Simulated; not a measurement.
# As4Se6, PBE: a self-consistent calculation at fixed positions

Program: an electronic-structure code (development build), plane waves with its own PAW datasets. The cell is a known structure type with other elements put in, then strained and with its atoms displaced. It was generated, and needn't be a real material.

## Input

Lengths are in Å, energies in eV and positions fractional. Keys for the starting density, mixing and convergence are left out.

```yaml
crystal:
  lattice:
    - [0.020966, 3.741337, 0.019584]
    - [6.682307, -1.833258, -0.058505]
    - [0.892407, -0.043308, -9.163719]
  atoms:
    - { symbol: As, position: [0.612385, 0.242332, 0.566117] }
    - { symbol: As, position: [0.399604, 0.788828, 0.44583] }
    - { symbol: As, position: [0.175407, 0.410688, 0.864129] }
    - { symbol: As, position: [0.779295, 0.622939, 0.152891] }
    - { symbol: Se, position: [0.048576, 0.07562, 0.724321] }
    - { symbol: Se, position: [0.966951, 0.93113, 0.281763] }
    - { symbol: Se, position: [0.712654, 0.53385, 0.66078] }
    - { symbol: Se, position: [0.242521, 0.432553, 0.358049] }
    - { symbol: Se, position: [0.379124, 0.758478, 0.954234] }
    - { symbol: Se, position: [0.635091, 0.248576, 0.05726] }
kpoints:
  mp_grid: { grid: [5, 3, 2], shift: [0.0, 0.0, 0.5] }
magnetization:
  spin_polarized: false
scf:
  occupations: { method: fermi_dirac }
  lower_state_search: "off"
hamiltonian:
  pseudopotentials: { kind: paw }
  xc: pbe
basis:
  ecutwfc: 420
```

## Result

- Free energy: -52239.1020 eV per cell, -5223.9102 eV per atom (its zero depends on the PAW datasets)
- Energy extrapolated to zero smearing: -52239.0951 eV per cell
- Valence electrons: 156
- k-points at the start of the run: 15
- Spin: not polarised

Electrons near each atom are the smooth valence density's integral over a sphere (radii in Å: As 1.40, Se 1.40). The spheres may overlap, only waves up to 11 Å⁻¹ are summed, and the values aren't ionic charges.

| Atom | Electrons |
|---|---|
| As 1 | 14.10 |
| As 2 | 13.82 |
| As 3 | 13.85 |
| As 4 | 13.82 |
| Se 5 | 14.96 |
| Se 6 | 15.00 |
| Se 7 | 15.16 |
| Se 8 | 14.91 |
| Se 9 | 14.90 |
| Se 10 | 14.86 |

Long-wave Fourier components of the smooth valence density, as its integral over the cell times exp(-iG·r), in electrons:

| h k l | d, Å | Re | Im |
|---|---|---|---|
| 0 0 1 | 9.157 | -3.11 | 0.19 |
| 0 1 0 | 6.656 | -17.7 | -1.73 |
| 0 1 1 | 5.673 | 13.9 | -0.21 |
| 0 1 -1 | 5.135 | -22.1 | 5.74 |
| 0 0 2 | 4.578 | -0.29 | -0.32 |
| 0 1 2 | 3.970 | -19.3 | 1.06 |
| 1 0 0 | 3.613 | -5.96 | 0.98 |
| 0 1 -2 | 3.601 | 7.21 | 0.14 |
| 1 -1 0 | 3.590 | 6.43 | 0.89 |
| 1 -1 -1 | 3.387 | -5.30 | 4.53 |
| 1 0 1 | 3.382 | 5.09 | 0.21 |
| 1 0 -1 | 3.340 | -1.84 | 2.12 |
| 0 2 0 | 3.328 | -5.69 | 7.19 |
| 1 -1 1 | 3.300 | -9.24 | -0.31 |

This state isn't known to be the ground state.
